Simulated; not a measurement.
# Cr2Mn4O8, a composed functional: a self-consistent calculation at fixed positions

Program: an electronic-structure code (development build), plane waves with its own PAW datasets. The cell is a known structure type with other elements put in, at an estimated volume. It was generated, and needn't be a real material.

## Input

Lengths are in Å, energies in eV and positions fractional. Keys for the starting density, mixing and convergence are left out.

```yaml
crystal:
  lattice:
    - [0.0, 4.18648957, 4.18648957]
    - [4.18648957, 0.0, 4.18648957]
    - [4.18648957, 4.18648957, 0.0]
  atoms:
    - { symbol: Cr, position: [0.125, 0.125, 0.125] }
    - { symbol: Cr, position: [0.875, 0.875, 0.875] }
    - { symbol: Mn, position: [0.5, 0.5, 0.5] }
    - { symbol: Mn, position: [0.0, 0.5, 0.5] }
    - { symbol: Mn, position: [0.5, 0.5, 0.0] }
    - { symbol: Mn, position: [0.5, 0.0, 0.5] }
    - { symbol: O, position: [0.2607, 0.2607, 0.2607] }
    - { symbol: O, position: [0.2821, 0.7393, 0.7393] }
    - { symbol: O, position: [0.2607, 0.2607, 0.7179] }
    - { symbol: O, position: [0.7393, 0.2821, 0.7393] }
    - { symbol: O, position: [0.7179, 0.2607, 0.2607] }
    - { symbol: O, position: [0.7393, 0.7393, 0.7393] }
    - { symbol: O, position: [0.2607, 0.7179, 0.2607] }
    - { symbol: O, position: [0.7393, 0.7393, 0.2821] }
kpoints:
  mp_grid: { grid: [4, 4, 4], shift: [0.0, 0.0, 0.0] }
magnetization:
  spin_polarized: false
scf:
  occupations: { method: fermi_dirac }
  lower_state_search: "off"
hamiltonian:
  pseudopotentials: { kind: paw }
  xc: { exchange: b88, correlation: lda }
basis:
  ecutwfc: 420
```

## Result

- Free energy: -27157.7367 eV per cell, -1939.8383 eV per atom (its zero depends on the PAW datasets)
- Energy extrapolated to zero smearing: -27157.2688 eV per cell
- Valence electrons: 136
- k-points at the start of the run: 8
- Spin: not polarised

Electrons near each atom are the smooth valence density's integral over a sphere (radii in Å: Cr 1.40, Mn 1.40, O 0.95). The spheres may overlap, only waves up to 11 Å⁻¹ are summed, and the values aren't ionic charges.

| Atom | Electrons |
|---|---|
| Cr 1 | 13.66 |
| Cr 2 | 13.66 |
| Mn 3 | 15.15 |
| Mn 4 | 15.15 |
| Mn 5 | 15.15 |
| Mn 6 | 15.15 |
| O 7 | 5.74 |
| O 8 | 5.74 |
| O 9 | 5.74 |
| O 10 | 5.74 |
| O 11 | 5.74 |
| O 12 | 5.74 |
| O 13 | 5.74 |
| O 14 | 5.74 |

Long-wave Fourier components of the smooth valence density, as its integral over the cell times exp(-iG·r), in electrons:

| h k l | d, Å | Re | Im |
|---|---|---|---|
| 0 0 1 | 4.834 | -13.4 | 0.00 |
| 0 1 0 | 4.834 | -13.4 | 0.00 |
| 1 0 0 | 4.834 | -13.4 | 0.00 |
| 1 1 1 | 4.834 | 13.4 | 0.00 |
| 1 2 1 | 2.960 | -19.1 | 0.00 |
| 2 1 1 | 2.960 | -19.1 | 0.00 |
| 0 1 -1 | 2.960 | 19.1 | 0.00 |
| 1 0 -1 | 2.960 | 19.1 | 0.00 |
| 1 1 2 | 2.960 | -19.1 | 0.00 |
| 1 -1 0 | 2.960 | 19.1 | 0.00 |
| 0 1 2 | 2.525 | -29.3 | 0.00 |
| 0 2 1 | 2.525 | -29.3 | 0.00 |
| 1 0 2 | 2.525 | -29.3 | 0.00 |
| 1 1 -1 | 2.525 | 29.3 | 0.00 |

This state isn't known to be the ground state.
